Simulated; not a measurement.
# Fe2O4Tl2, HSE06: a self-consistent calculation at fixed positions

Program: an electronic-structure code (development build), plane waves with its own PAW datasets. The cell is strained, with displaced atoms. It was generated, and needn't be a real material.

## Input

Lengths are in Å, energies in eV and positions fractional. Keys for the starting density, mixing and convergence are left out.

```yaml
crystal:
  lattice:
    - [5.564367, 0.010321, 0.007896]
    - [-2.773245, 4.865338, -0.089443]
    - [0.000973, -3.333659, 4.884726]
  atoms:
    - { symbol: Fe, position: [0.376011, 0.771096, 0.155813] }
    - { symbol: Fe, position: [0.626203, 0.25746, 0.866309] }
    - { symbol: O, position: [0.51883, 0.002686, 0.514152] }
    - { symbol: O, position: [0.520364, 0.98576, 0.005157] }
    - { symbol: O, position: [0.000186, 0.495503, 0.99752] }
    - { symbol: O, position: [0.480366, 0.496828, 0.031043] }
    - { symbol: Tl, position: [0.166478, 0.258284, 0.389734] }
    - { symbol: Tl, position: [0.880312, 0.750216, 0.634784] }
kpoints:
  mp_grid: { grid: [3, 3, 2], shift: [0, 0, 0] }
magnetization:
  spin_polarized: false
scf:
  occupations: { method: cold, width: 0.1373 }
hamiltonian:
  pseudopotentials: { kind: paw }
  xc: hse06
basis:
  ecutwfc: 420
```

## Result

The hybrid ran on the mesh above. Its free energy and density were then corrected to a 4×5×4 mesh, by adding the change that a PBE run showed between the two meshes.

- Free energy: -34114.6343 eV per cell, -4264.3293 eV per atom (its zero depends on the PAW datasets)
- Valence electrons: 82
- k-points at the start of the run: 10
- Spin: not polarised

Electrons near each atom are the smooth valence density's integral over a sphere (radii in Å: Fe 1.40, O 0.95, Tl 1.40). The spheres may overlap, only waves up to 11 Å⁻¹ are summed, and the values aren't ionic charges.

| Atom | Electrons |
|---|---|
| Fe 1 | 17.82 |
| Fe 2 | 17.42 |
| O 3 | 5.81 |
| O 4 | 5.69 |
| O 5 | 5.81 |
| O 6 | 5.77 |
| Tl 7 | 11.11 |
| Tl 8 | 11.11 |

Long-wave Fourier components of the smooth valence density, as its integral over the cell times exp(-iG·r), in electrons:

| h k l | d, Å | Re | Im |
|---|---|---|---|
| 0 0 1 | 4.825 | 13.6 | -0.71 |
| 0 1 -1 | 4.665 | -17.6 | 0.15 |
| 1 0 0 | 4.569 | -17.9 | -0.90 |
| 1 -1 0 | 4.548 | -15.9 | -0.99 |
| 1 -1 1 | 4.052 | 0.32 | 0.26 |
| 1 0 -1 | 4.051 | 5.19 | -1.27 |
| 0 1 0 | 3.975 | 0.52 | 0.01 |
| 0 1 -2 | 2.955 | -35.0 | -3.13 |
| 1 0 1 | 2.877 | -34.6 | 4.75 |
| 1 -1 -1 | 2.867 | -34.6 | -0.47 |
| 1 1 -1 | 2.808 | 33.9 | -0.64 |
| 1 -2 1 | 2.799 | 34.2 | 1.10 |
| 2 -1 0 | 2.782 | 33.3 | -4.85 |
| 1 -1 2 | 2.505 | 2.52 | 1.99 |

This state isn't known to be the ground state.
